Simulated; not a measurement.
# Y2As2O8, revPBE: a self-consistent calculation at fixed positions

Program: an electronic-structure code (development build), plane waves with its own PAW datasets. The cell is strained, with displaced atoms. It was generated, and needn't be a real material.

## Input

Lengths are in Å, energies in eV and positions fractional. Keys for the starting density, mixing and convergence are left out.

```yaml
crystal:
  lattice:
    - [-3.510834, 3.66554, 3.234765]
    - [3.438347, -3.688127, 3.179921]
    - [3.453594, 3.630887, -3.25959]
  atoms:
    - { symbol: "Y", position: [0.994569, 0.987697, 0.009403] }
    - { symbol: "Y", position: [0.731425, 0.240948, 0.495979] }
    - { symbol: As, position: [0.49107, 0.49542, 0.991545] }
    - { symbol: As, position: [0.257878, 0.753831, 0.508553] }
    - { symbol: O, position: [0.477931, 0.30624, 0.178267] }
    - { symbol: O, position: [0.070058, 0.389044, 0.326323] }
    - { symbol: O, position: [0.126342, 0.302559, 0.823039] }
    - { symbol: O, position: [0.050609, 0.722849, 0.656597] }
    - { symbol: O, position: [0.291313, 0.961556, 0.331884] }
    - { symbol: O, position: [0.703142, 0.534703, 0.822369] }
    - { symbol: O, position: [0.62879, 0.958336, 0.663773] }
    - { symbol: O, position: [0.698268, 0.885118, 0.181483] }
kpoints:
  mp_grid: { grid: [4, 4, 4], shift: [0.5, 0.0, 0.5] }
magnetization:
  spin_polarized: false
scf:
  occupations: { method: fermi_dirac }
  lower_state_search: "off"
hamiltonian:
  pseudopotentials: { kind: paw }
  xc: revpbe
basis:
  ecutwfc: 420
```

## Result

- Free energy: -21983.7441 eV per cell, -1831.9787 eV per atom (its zero depends on the PAW datasets)
- Energy extrapolated to zero smearing: -21983.7441 eV per cell
- Valence electrons: 100
- k-points at the start of the run: 32
- Spin: not polarised

Electrons near each atom are the smooth valence density's integral over a sphere (radii in Å: Y 1.40, As 1.40, O 0.95). The spheres may overlap, only waves up to 11 Å⁻¹ are summed, and the values aren't ionic charges.

| Atom | Electrons |
|---|---|
| Y 1 | 9.02 |
| Y 2 | 9.14 |
| As 3 | 15.48 |
| As 4 | 16.02 |
| O 5 | 5.69 |
| O 6 | 5.81 |
| O 7 | 5.71 |
| O 8 | 5.82 |
| O 9 | 5.73 |
| O 10 | 5.78 |
| O 11 | 5.74 |
| O 12 | 5.76 |

Long-wave Fourier components of the smooth valence density, as the integral over the cell of the density times exp(-iG·r), in electrons:

| h k l | d, Å | Re | Im |
|---|---|---|---|
| 1 -1 0 | 5.050 | -0.30 | 0.33 |
| 0 0 1 | 4.969 | -1.63 | 0.14 |
| 0 1 -1 | 4.834 | -4.08 | -2.77 |
| 1 0 0 | 4.800 | -5.87 | -4.52 |
| 1 0 -1 | 4.749 | -2.61 | 3.72 |
| 0 1 0 | 4.641 | -3.17 | 3.78 |
| 1 -1 1 | 3.648 | 43.2 | 0.50 |
| 1 -1 -1 | 3.445 | 41.3 | 0.38 |
| 1 1 -1 | 3.207 | -0.35 | -0.87 |
| 2 -1 0 | 2.901 | -10.2 | 12.3 |
| 1 -2 1 | 2.891 | -12.3 | -15.0 |
| 0 1 -2 | 2.885 | -12.9 | 15.6 |
| 1 0 1 | 2.846 | -11.0 | 12.3 |
| 2 -1 -1 | 2.836 | -13.2 | -12.2 |

This state isn't known to be the ground state.
